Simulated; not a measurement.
# GaBaGe, r2SCAN: a self-consistent calculation at fixed positions

Program: an electronic-structure code (development build), plane waves with its own PAW datasets. The cell is a crystal's, with a point defect. It was generated, and needn't be a real material.

## Input

Lengths are in Å, energies in eV and positions fractional. Keys for the starting density, mixing and convergence are left out.

```yaml
crystal:
  lattice:
    - [2.314814, 4.010698, -0.000138]
    - [-2.317646, 4.012333, -0.000605]
    - [0.000563, -0.000517, 5.578562]
  atoms:
    - { symbol: Ga, position: [0.704008, 0.717523, 0.584473] }
    - { symbol: Ba, position: [0.024724, 0.983665, 0.013615] }
    - { symbol: Ge, position: [0.359535, 0.299529, 0.445499] }
kpoints:
  mp_grid: { grid: [5, 5, 3], shift: [0.0, 0.0, 0.5] }
magnetization:
  spin_polarized: false
scf:
  occupations: { method: cold, width: 0.0111 }
  lower_state_search: "off"
hamiltonian:
  pseudopotentials: { kind: paw }
  xc: r2scan
basis:
  ecutwfc: 500
```

## Result

- Free energy: -14058.7560 eV per cell, -4686.2520 eV per atom (its zero depends on the PAW datasets)
- Energy extrapolated to zero smearing: -14058.7560 eV per cell
- Valence electrons: 37
- k-points at the start of the run: 38
- Spin: not polarised

Electrons near each atom are the smooth valence density's integral over a sphere (radii in Å: Ga 1.40, Ba 1.40, Ge 1.40). The spheres may overlap, only waves up to 11 Å⁻¹ are summed, and the values aren't ionic charges.

| Atom | Electrons |
|---|---|
| Ga 1 | 11.84 |
| Ba 2 | 7.31 |
| Ge 3 | 12.74 |

Long-wave Fourier components of the smooth valence density, as the integral over the cell of the density times exp(-iG·r), in electrons:

| h k l | d, Å | Re | Im |
|---|---|---|---|
| 0 0 1 | 5.579 | -14.7 | 1.08 |
| 0 1 0 | 4.013 | -0.48 | 0.07 |
| 1 1 0 | 4.011 | -10.1 | 4.20 |
| 1 0 0 | 4.011 | -5.03 | 0.56 |
| 0 1 -1 | 3.258 | 16.4 | 1.78 |
| 0 1 1 | 3.257 | 0.51 | 1.22 |
| 1 1 -1 | 3.257 | 11.0 | -1.62 |
| 1 1 1 | 3.257 | 21.3 | -7.09 |
| 1 0 1 | 3.256 | 4.89 | -0.59 |
| 1 0 -1 | 3.256 | 19.6 | -1.52 |
| 0 0 2 | 2.789 | 14.1 | -2.23 |
| 1 2 0 | 2.317 | 14.6 | -3.75 |
| 1 -1 0 | 2.316 | 16.9 | -2.78 |
| 2 1 0 | 2.315 | 15.3 | -6.82 |

This state isn't known to be the ground state.
